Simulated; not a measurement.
# NC3H5, a composed functional: a self-consistent calculation at fixed positions

Program: an electronic-structure code (development build), plane waves with its own PAW datasets. The cell is a crystal's, with a point defect. It was generated, and needn't be a real material.

## Input

Lengths are in Å, energies in eV and positions fractional. Keys for the starting density, mixing and convergence are left out.

```yaml
crystal:
  lattice:
    - [0.709536, 3.079907, 2.548804]
    - [2.249943, -3.229002, 2.552441]
    - [2.97531, 3.213977, -2.532158]
  atoms:
    - { symbol: "N", position: [0.443774, 0.037269, 0.942882] }
    - { symbol: C, position: [0.88237, 0.759761, 0.40808] }
    - { symbol: C, position: [0.590541, 0.71367, 0.698741] }
    - { symbol: C, position: [0.059409, 0.013764, 0.489782] }
    - { symbol: H, position: [0.389303, 0.556829, 0.596982] }
    - { symbol: H, position: [0.727511, 0.594708, 0.770198] }
    - { symbol: H, position: [0.36649, 0.980014, 0.112145] }
    - { symbol: H, position: [0.284898, 0.132701, 0.86848] }
    - { symbol: H, position: [0.665274, 0.184994, 0.962683] }
kpoints:
  mp_grid: { grid: [3, 3, 3], shift: [0, 0, 0] }
magnetization:
  spin_polarized: false
scf:
  occupations: { method: fermi_dirac, width: 0.0226 }
hamiltonian:
  pseudopotentials: { kind: paw }
  xc:
    exchange: hjs_pbesol
    correlation: pbesol
    exx: { coeff: 0.179, omega: 0.272 }
total_charge: -1
basis:
  ecutwfc: 420
```

## Result

The hybrid ran on the mesh above. Its free energy and density were then corrected to a 5×4×4 mesh, by adding the change that a PBEsol run showed between the two meshes.

- Free energy: -1193.4631 eV per cell, -132.6070 eV per atom (its zero depends on the PAW datasets)
- Valence electrons: 23
- k-points at the start of the run: 14
- Spin: not polarised

Electrons near each atom are the smooth valence density's integral over a sphere (radii in Å: N 1.02, C 1.06, H 0.66). The spheres may overlap, only waves up to 11 Å⁻¹ are summed, and the values aren't ionic charges.

| Atom | Electrons |
|---|---|
| N 1 | 5.65 |
| C 2 | 4.24 |
| C 3 | 4.48 |
| C 4 | 4.12 |
| H 5 | 0.84 |
| H 6 | 0.94 |
| H 7 | 1.06 |
| H 8 | 0.89 |
| H 9 | 0.85 |

Long-wave Fourier components of the smooth valence density, as its integral over the cell times exp(-iG·r), in electrons:

| h k l | d, Å | Re | Im |
|---|---|---|---|
| 0 0 1 | 4.423 | -1.83 | 3.80 |
| 0 1 0 | 4.239 | 6.63 | 4.34 |
| 0 1 -1 | 4.013 | 2.86 | -4.38 |
| 1 0 0 | 3.908 | -2.65 | 0.70 |
| 1 0 1 | 3.388 | -7.24 | -6.67 |
| 1 -1 1 | 3.151 | -9.80 | -0.85 |
| 1 1 0 | 2.905 | -3.61 | -2.51 |
| 1 -1 0 | 2.843 | 2.70 | -3.24 |
| 1 0 -1 | 2.616 | -5.08 | 2.32 |
| 0 1 1 | 2.570 | 1.39 | -3.84 |
| 1 1 -1 | 2.545 | -6.77 | 0.53 |
| 0 1 -2 | 2.420 | 4.14 | -4.62 |
| 1 -1 2 | 2.357 | 2.01 | -3.31 |
| 0 2 -1 | 2.329 | -0.16 | -1.29 |

This state isn't known to be the ground state.
